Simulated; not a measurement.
# TeClS3Cu3, a composed functional: a self-consistent calculation at fixed positions

Program: an electronic-structure code (development build), plane waves with its own PAW datasets. The cell is a crystal's, with a point defect. It was generated, and needn't be a real material.

## Input

Lengths are in Å, energies in eV and positions fractional. Keys for the starting density, mixing and convergence are left out.

```yaml
crystal:
  lattice:
    - [3.648918, 2.053671, 3.541628]
    - [-3.828286, 2.243039, 3.615966]
    - [0.074314, -4.343121, 3.607239]
  atoms:
    - { symbol: Te, position: [0.261108, 0.251123, 0.267764] }
    - { symbol: Cl, position: [0.568842, 0.57592, 0.562557] }
    - { symbol: S, position: [0.758012, 0.196221, 0.763563] }
    - { symbol: Cu, position: [0.782687, 0.75757, 0.203938] }
    - { symbol: Cu, position: [0.221469, 0.771039, 0.767756] }
    - { symbol: S, position: [0.966377, 0.445678, 0.985254] }
    - { symbol: S, position: [0.977938, 0.967441, 0.476812] }
    - { symbol: Cu, position: [0.480453, 0.982376, 0.963874] }
kpoints:
  mp_grid: { grid: [4, 3, 3], shift: [0.5, 0.0, 0.5] }
magnetization:
  spin_polarized: false
scf:
  occupations: { method: fermi_dirac, width: 0.1191 }
  lower_state_search: "off"
hamiltonian:
  pseudopotentials: { kind: paw }
  xc: { exchange: { rpw86: 0.42, slater: 0.58 }, correlation: lyp }
basis:
  ecutwfc: 420
```

## Result

- Free energy: -30306.2554 eV per cell, -3788.2819 eV per atom (its zero depends on the PAW datasets)
- Energy extrapolated to zero smearing: -30306.1796 eV per cell
- Valence electrons: 98
- k-points at the start of the run: 18
- Spin: not polarised

Electrons near each atom are the smooth valence density's integral over a sphere (radii in Å: Te 1.40, Cl 1.28, S 1.32, Cu 1.40). The spheres may overlap, only waves up to 11 Å⁻¹ are summed, and the values aren't ionic charges.

| Atom | Electrons |
|---|---|
| Te 1 | 14.05 |
| Cl 2 | 6.21 |
| S 3 | 5.27 |
| Cu 4 | 18.43 |
| Cu 5 | 18.42 |
| S 6 | 5.23 |
| S 7 | 5.28 |
| Cu 8 | 18.65 |

Long-wave Fourier components of the smooth valence density, as its integral over the cell times exp(-iG·r), in electrons:

| h k l | d, Å | Re | Im |
|---|---|---|---|
| 0 1 0 | 5.671 | 17.0 | 20.9 |
| 0 0 1 | 5.578 | 17.6 | -2.04 |
| 1 0 0 | 5.409 | -7.34 | -6.75 |
| 1 0 1 | 4.149 | 5.35 | -3.98 |
| 0 1 1 | 4.146 | 3.75 | 8.95 |
| 1 1 0 | 4.122 | -20.0 | -1.47 |
| 0 1 -1 | 3.827 | 22.2 | 1.33 |
| 1 -1 0 | 3.735 | -3.08 | -6.44 |
| 1 0 -1 | 3.662 | -25.9 | 5.46 |
| 1 1 1 | 3.588 | -19.0 | 38.5 |
| 1 -1 1 | 3.152 | -21.5 | -43.6 |
| 1 1 -1 | 3.097 | -26.9 | -39.2 |
| 1 -1 -1 | 3.057 | -22.0 | 41.2 |
| 0 2 0 | 2.836 | -18.8 | 6.53 |

This state isn't known to be the ground state.
